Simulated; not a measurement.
# Ir2Cl2, a composed functional: a self-consistent calculation at fixed positions

Program: an electronic-structure code (development build), plane waves with its own PAW datasets. The cell is a known structure type with other elements put in, at an estimated volume. It was generated, and needn't be a real material.

## Input

Lengths are in Å, energies in eV and positions fractional. Keys for the starting density, mixing and convergence are left out.

```yaml
crystal:
  lattice:
    - [4.42875063, 0.0, 0.0]
    - [0.0, 4.42875063, 0.0]
    - [0.0, 0.0, 4.12799788]
  atoms:
    - { symbol: Ir, position: [0.5, 0.5, 0.0] }
    - { symbol: Ir, position: [0.0, 0.0, 0.0] }
    - { symbol: Cl, position: [0.0, 0.5, 0.5] }
    - { symbol: Cl, position: [0.5, 0.0, 0.5] }
kpoints:
  mp_grid: { grid: [4, 4, 4], shift: [0.5, 0.5, 0.0] }
magnetization:
  spin_polarized: false
scf:
  occupations: { method: gaussian, width: 0.0108 }
  lower_state_search: "off"
hamiltonian:
  pseudopotentials: { kind: paw }
  xc:
    exchange: { pbe: { weight: 1.0, kappa: 0.456, mu: 0.2257 } }
    correlation: { pbe: { weight: 1.0, beta: 0.0462 } }
basis:
  ecutwfc: 420
```

## Result

- Free energy: -26030.9616 eV per cell, -6507.7404 eV per atom (its zero depends on the PAW datasets)
- Energy extrapolated to zero smearing: -26030.9609 eV per cell
- Valence electrons: 48
- k-points at the start of the run: 9
- Spin: not polarised

Electrons near each atom are the smooth valence density's integral over a sphere (radii in Å: Ir 1.40, Cl 1.28). The spheres may overlap, only waves up to 11 Å⁻¹ are summed, and the values aren't ionic charges.

| Atom | Electrons |
|---|---|
| Ir 1 | 15.35 |
| Ir 2 | 15.35 |
| Cl 3 | 6.02 |
| Cl 4 | 6.02 |

Long-wave Fourier components of the smooth valence density, as its integral over the cell times exp(-iG·r), in electrons:

| h k l | d, Å | Re | Im |
|---|---|---|---|
| 0 0 1 | 4.128 | 15.5 | 0.00 |
| 1 1 0 | 3.132 | 13.3 | 0.00 |
| 1 -1 0 | 3.132 | 13.3 | 0.00 |
| 1 1 1 | 2.495 | 21.1 | 0.00 |
| 1 1 -1 | 2.495 | 21.1 | 0.00 |
| 1 -1 1 | 2.495 | 21.1 | 0.00 |
| 1 -1 -1 | 2.495 | 21.1 | 0.00 |
| 0 2 0 | 2.214 | 17.3 | 0.00 |
| 2 0 0 | 2.214 | 17.3 | 0.00 |
| 0 0 2 | 2.064 | 15.3 | 0.00 |
| 0 2 1 | 1.951 | 8.52 | 0.00 |
| 0 2 -1 | 1.951 | 8.52 | 0.00 |
| 2 0 1 | 1.951 | 8.52 | 0.00 |
| 2 0 -1 | 1.951 | 8.52 | 0.00 |

This state isn't known to be the ground state.
